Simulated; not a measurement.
# H8Cu2Co4, PBE: a self-consistent calculation at fixed positions

Program: an electronic-structure code (development build), plane waves with its own PAW datasets. The cell is a known structure type with other elements put in, at an estimated volume. It was generated, and needn't be a real material.

## Input

Lengths are in Å, energies in eV and positions fractional. Keys for the starting density, mixing and convergence are left out.

```yaml
crystal:
  lattice:
    - [3.1140202, 3.07375235, 0.0]
    - [3.1140202, -3.07375235, 0.0]
    - [0.3566363, 0.0, -6.31960995]
  atoms:
    - { symbol: H, position: [0.272, 0.272, 0.513] }
    - { symbol: H, position: [0.728, 0.728, 0.487] }
    - { symbol: Cu, position: [0.0, 0.0, 0.0], spin: -1.0 }
    - { symbol: H, position: [0.253, 0.253, 0.881] }
    - { symbol: H, position: [0.747, 0.747, 0.119] }
    - { symbol: H, position: [0.42, 0.42, 0.284] }
    - { symbol: H, position: [0.58, 0.58, 0.716] }
    - { symbol: H, position: [0.223, 0.777, 0.0] }
    - { symbol: H, position: [0.777, 0.223, 0.0] }
    - { symbol: Cu, position: [0.5, 0.5, 0.5], spin: -1.0 }
    - { symbol: Co, position: [0.57, 0.02, 0.755], spin: 3.0 }
    - { symbol: Co, position: [0.98, 0.43, 0.245], spin: 3.0 }
    - { symbol: Co, position: [0.43, 0.98, 0.245], spin: 3.0 }
    - { symbol: Co, position: [0.02, 0.57, 0.755], spin: 3.0 }
kpoints:
  mp_grid: { grid: [4, 4, 3], shift: [0.0, 0.0, 0.5] }
magnetization:
  spin_polarized: true
scf:
  occupations: { method: fermi_dirac, width: 0.0386 }
hamiltonian:
  pseudopotentials: { kind: paw }
  xc: pbe
basis:
  ecutwfc: 420
```

## Result

- Free energy: -33872.2759 eV per cell, -2419.4483 eV per atom (its zero depends on the PAW datasets)
- Energy extrapolated to zero smearing: -33872.2524 eV per cell
- Valence electrons: 114
- k-points at the start of the run: 26 (the crystal's symmetry wasn't imposed)
- Spin: collinear
- Total spin moment of the cell: about 0.0 μB

Electrons near each atom are the smooth valence density's integral over a sphere (radii in Å: H 0.66, Cu 1.40, Co 1.39). The spheres may overlap, only waves up to 11 Å⁻¹ are summed, and the values aren't ionic charges. The spin moments are the program's own, from other spheres that don't overlap.

| Atom | Electrons | Spin moment, μB |
|---|---|---|
| H 1 | 0.70 | 0.00 |
| H 2 | 0.70 | 0.00 |
| Cu 3 | 19.56 | 0.00 |
| H 4 | 0.63 | -0.03 |
| H 5 | 0.63 | 0.03 |
| H 6 | 0.69 | 0.00 |
| H 7 | 0.69 | 0.00 |
| H 8 | 0.76 | 0.00 |
| H 9 | 0.76 | 0.00 |
| Cu 10 | 19.64 | 0.00 |
| Co 11 | 16.25 | 1.46 |
| Co 12 | 16.25 | -1.46 |
| Co 13 | 16.25 | -1.46 |
| Co 14 | 16.25 | 1.46 |

Long-wave Fourier components of the smooth valence density, as its integral over the cell times exp(-iG·r), in electrons:

| h k l | d, Å | Re | Im |
|---|---|---|---|
| 0 0 1 | 6.320 | 2.93 | 0.00 |
| 0 1 0 | 4.372 | 1.19 | 0.00 |
| 1 0 0 | 4.372 | 1.19 | 0.00 |
| 0 1 1 | 3.664 | 24.4 | 0.00 |
| 1 0 1 | 3.664 | 24.4 | 0.00 |
| 0 1 -1 | 3.530 | 39.4 | 0.00 |
| 1 0 -1 | 3.530 | 39.4 | 0.00 |
| 0 0 2 | 3.160 | -20.1 | 0.00 |
| 1 1 0 | 3.109 | -14.1 | 0.00 |
| 1 -1 0 | 3.074 | -16.2 | 0.00 |
| 1 1 1 | 2.854 | -25.2 | 0.00 |
| 1 -1 1 | 2.764 | -3.14 | 0.00 |
| 1 -1 -1 | 2.764 | -3.14 | 0.00 |
| 1 1 -1 | 2.729 | 24.7 | 0.00 |

This state isn't known to be the ground state.
